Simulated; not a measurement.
# Pt3Er3Ru3, PBE: a self-consistent calculation at fixed positions

Program: an electronic-structure code (development build), plane waves with its own PAW datasets. The cell is a known structure type with other elements put in, then strained and with its atoms displaced. It was generated, and needn't be a real material.

## Input

Lengths are in Å, energies in eV and positions fractional. Keys for the starting density, mixing and convergence are left out.

```yaml
crystal:
  lattice:
    - [7.093638, 0.001942, 0.000945]
    - [-3.545137, 6.141058, -0.001554]
    - [0.000473, -0.000625, 3.553911]
  atoms:
    - { symbol: Pt, position: [0.290226, 0.649257, 0.006023] }
    - { symbol: Pt, position: [0.671644, 0.331463, 0.021218] }
    - { symbol: Er, position: [0.583702, 0.030747, 0.476002] }
    - { symbol: Er, position: [0.42949, 0.408858, 0.477338] }
    - { symbol: Er, position: [0.996296, 0.575529, 0.549753] }
    - { symbol: Pt, position: [0.986767, 0.983144, 0.492468] }
    - { symbol: Ru, position: [0.237601, 0.945499, 0.926145] }
    - { symbol: Ru, position: [0.740019, 0.737246, 0.075175] }
    - { symbol: Ru, position: [0.983494, 0.227777, 0.99307] }
kpoints:
  mp_grid: { grid: [3, 3, 5], shift: [0.0, 0.0, 0.5] }
magnetization:
  spin_polarized: false
scf:
  occupations: { method: fermi_dirac }
  lower_state_search: "off"
hamiltonian:
  pseudopotentials: { kind: paw }
  xc: pbe
basis:
  ecutwfc: 420
```

## Result

- Free energy: -91462.9123 eV per cell, -10162.5458 eV per atom (its zero depends on the PAW datasets)
- Energy extrapolated to zero smearing: -91462.1015 eV per cell
- Valence electrons: 168
- k-points at the start of the run: 23
- Spin: not polarised

Electrons near each atom are the smooth valence density's integral over a sphere (radii in Å: Pt 1.40, Er 1.40, Ru 1.40). The spheres may overlap, only waves up to 11 Å⁻¹ are summed, and the values aren't ionic charges.

| Atom | Electrons |
|---|---|
| Pt 1 | 17.39 |
| Pt 2 | 17.44 |
| Er 3 | 20.39 |
| Er 4 | 20.27 |
| Er 5 | 20.53 |
| Pt 6 | 17.46 |
| Ru 7 | 15.44 |
| Ru 8 | 15.34 |
| Ru 9 | 15.28 |

Long-wave Fourier components of the smooth valence density, as its integral over the cell times exp(-iG·r), in electrons:

| h k l | d, Å | Re | Im |
|---|---|---|---|
| 1 0 0 | 6.144 | 3.49 | 3.30 |
| 0 1 0 | 6.142 | -1.98 | 0.04 |
| 1 -1 0 | 6.141 | -8.13 | -6.71 |
| 0 0 1 | 3.554 | -3.90 | -2.07 |
| 1 1 0 | 3.547 | 14.3 | 15.6 |
| 2 -1 0 | 3.547 | 5.21 | 4.06 |
| 1 -2 0 | 3.545 | -0.31 | 6.15 |
| 1 -1 1 | 3.077 | -0.05 | -4.57 |
| 0 1 -1 | 3.077 | -2.38 | 3.80 |
| 1 0 1 | 3.076 | 12.7 | 7.40 |
| 1 0 -1 | 3.076 | -7.22 | -12.1 |
| 0 1 1 | 3.076 | -4.64 | 5.04 |
| 1 -1 -1 | 3.075 | -11.0 | 13.7 |
| 2 0 0 | 3.072 | 16.6 | -3.54 |

This state isn't known to be the ground state.
